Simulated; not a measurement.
# Ag2InLi, r2SCAN +U with spin-orbit coupling: a self-consistent calculation at fixed positions

Program: an electronic-structure code (development build), plane waves with its own PAW datasets. The cell is strained, with displaced atoms. It was generated, and needn't be a real material.

## Input

Lengths are in Å, energies in eV and positions fractional. Keys for the starting density, mixing and convergence are left out.

```yaml
crystal:
  lattice:
    - [0.057879, 3.265341, 3.252605]
    - [3.337622, 0.007455, 3.303029]
    - [3.322437, 3.300581, 0.022639]
  atoms:
    - { symbol: Ag, position: [0.205087, 0.281034, 0.30155] }
    - { symbol: Ag, position: [0.799001, 0.790272, 0.741697] }
    - { symbol: In, position: [0.047311, 0.985428, 0.990398] }
    - { symbol: Li, position: [0.479851, 0.507853, 0.559098] }
kpoints:
  mp_grid: { grid: [5, 5, 5], shift: [0.0, 0.5, 0.0] }
magnetization:
  noncollinear: true
  spin_orbit: true
scf:
  occupations: { method: gaussian, width: 0.2478 }
hamiltonian:
  pseudopotentials: { kind: paw_fr }
  xc: r2scan
  hubbard:
    projectors: all-electron-ortho-atomic
    sites: [{ species: Ag, l: d, u: 8.25, j: 0.45 }]
basis:
  ecutwfc: 500
```

## Result

- Free energy: -20999.4631 eV per cell, -5249.8658 eV per atom (its zero depends on the PAW datasets)
- Energy extrapolated to zero smearing: -20999.4463 eV per cell
- Valence electrons: 54
- k-points at the start of the run: 63
- Spin: spinor wavefunctions, with every site's spin moment under 0.01 μB

Electrons near each atom are the smooth valence density's integral over a sphere (radii in Å: Ag 1.40, In 1.40, Li 1.40). The spheres may overlap, only waves up to 11 Å⁻¹ are summed, and the values aren't ionic charges.

| Atom | Electrons |
|---|---|
| Ag 1 | 18.20 |
| Ag 2 | 18.20 |
| In 3 | 11.58 |
| Li 4 | 2.75 |

Eigenvalues of the Hubbard occupation matrices (spin and orbital together):

- Ag 1 4d: 0.99 0.99 0.99 0.99 0.99 0.99 0.99 0.99 0.99 0.99
- Ag 2 4d: 0.99 0.99 0.99 0.99 0.99 0.99 0.99 0.99 0.99 0.99

Long-wave Fourier components of the smooth valence density, as the integral over the cell of the density times exp(-iG·r), in electrons:

| h k l | d, Å | Re | Im |
|---|---|---|---|
| 1 1 1 | 3.823 | 3.23 | 0.75 |
| 0 1 0 | 3.812 | 7.74 | 0.74 |
| 0 0 1 | 3.789 | 1.62 | 2.05 |
| 1 0 0 | 3.735 | 14.9 | -2.99 |
| 0 1 1 | 3.300 | -15.1 | 9.87 |
| 1 0 1 | 3.279 | -16.7 | 1.59 |
| 1 1 0 | 3.266 | -14.9 | 4.49 |
| 1 2 1 | 2.348 | 23.9 | -12.1 |
| 1 1 2 | 2.341 | 24.7 | -11.4 |
| 0 1 -1 | 2.324 | 26.8 | -1.05 |
| 1 -1 0 | 2.311 | 25.7 | 2.15 |
| 2 1 1 | 2.304 | 23.5 | -9.52 |
| 1 0 -1 | 2.296 | 24.2 | 0.93 |
| 1 2 2 | 2.005 | 3.33 | 1.29 |

This state isn't known to be the ground state.
